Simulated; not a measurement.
# CoGaPb3, PBE: a self-consistent calculation at fixed positions

Program: an electronic-structure code (development build), plane waves with its own PAW datasets. The cell is a known structure type with other elements put in, at an estimated volume. It was generated, and needn't be a real material.

## Input

Lengths are in Å, energies in eV and positions fractional. Keys for the starting density, mixing and convergence are left out.

```yaml
crystal:
  lattice:
    - [4.665759, 0.0, 0.0]
    - [0.0, 4.665759, 0.0]
    - [0.0, 0.0, 4.665759]
  atoms:
    - { symbol: Co, position: [0.5, 0.5, 0.5] }
    - { symbol: Ga, position: [0.0, 0.0, 0.0] }
    - { symbol: Pb, position: [0.5, 0.5, 0.0] }
    - { symbol: Pb, position: [0.0, 0.5, 0.5] }
    - { symbol: Pb, position: [0.5, 0.0, 0.5] }
kpoints:
  mp_grid: { grid: [4, 4, 4], shift: [0.0, 0.0, 0.0] }
magnetization:
  spin_polarized: false
scf:
  occupations: { method: gaussian, width: 0.0549 }
  lower_state_search: "off"
hamiltonian:
  pseudopotentials: { kind: paw }
  xc: pbe
basis:
  ecutwfc: 420
```

## Result

- Free energy: -44624.7087 eV per cell, -8924.9417 eV per atom (its zero depends on the PAW datasets)
- Energy extrapolated to zero smearing: -44624.6998 eV per cell
- Valence electrons: 72
- k-points at the start of the run: 10
- Spin: not polarised

Electrons near each atom are the smooth valence density's integral over a sphere (radii in Å: Co 1.39, Ga 1.40, Pb 1.40). The spheres may overlap, only waves up to 11 Å⁻¹ are summed, and the values aren't ionic charges.

| Atom | Electrons |
|---|---|
| Co 1 | 18.02 |
| Ga 2 | 11.80 |
| Pb 3 | 12.27 |
| Pb 4 | 12.27 |
| Pb 5 | 12.27 |

Long-wave Fourier components of the smooth valence density, as its integral over the cell times exp(-iG·r), in electrons:

| h k l | d, Å | Re | Im |
|---|---|---|---|
| 0 0 1 | 4.666 | -14.5 | 0.00 |
| 0 1 0 | 4.666 | -14.5 | 0.00 |
| 1 0 0 | 4.666 | -14.5 | 0.00 |
| 0 1 1 | 3.299 | 14.7 | 0.00 |
| 0 1 -1 | 3.299 | 14.7 | 0.00 |
| 1 0 1 | 3.299 | 14.7 | 0.00 |
| 1 0 -1 | 3.299 | 14.7 | 0.00 |
| 1 1 0 | 3.299 | 14.7 | 0.00 |
| 1 -1 0 | 3.299 | 14.7 | 0.00 |
| 1 1 1 | 2.694 | 16.4 | 0.00 |
| 1 1 -1 | 2.694 | 16.4 | 0.00 |
| 1 -1 1 | 2.694 | 16.4 | 0.00 |
| 1 -1 -1 | 2.694 | 16.4 | 0.00 |
| 0 0 2 | 2.333 | 35.0 | 0.00 |

This state isn't known to be the ground state.
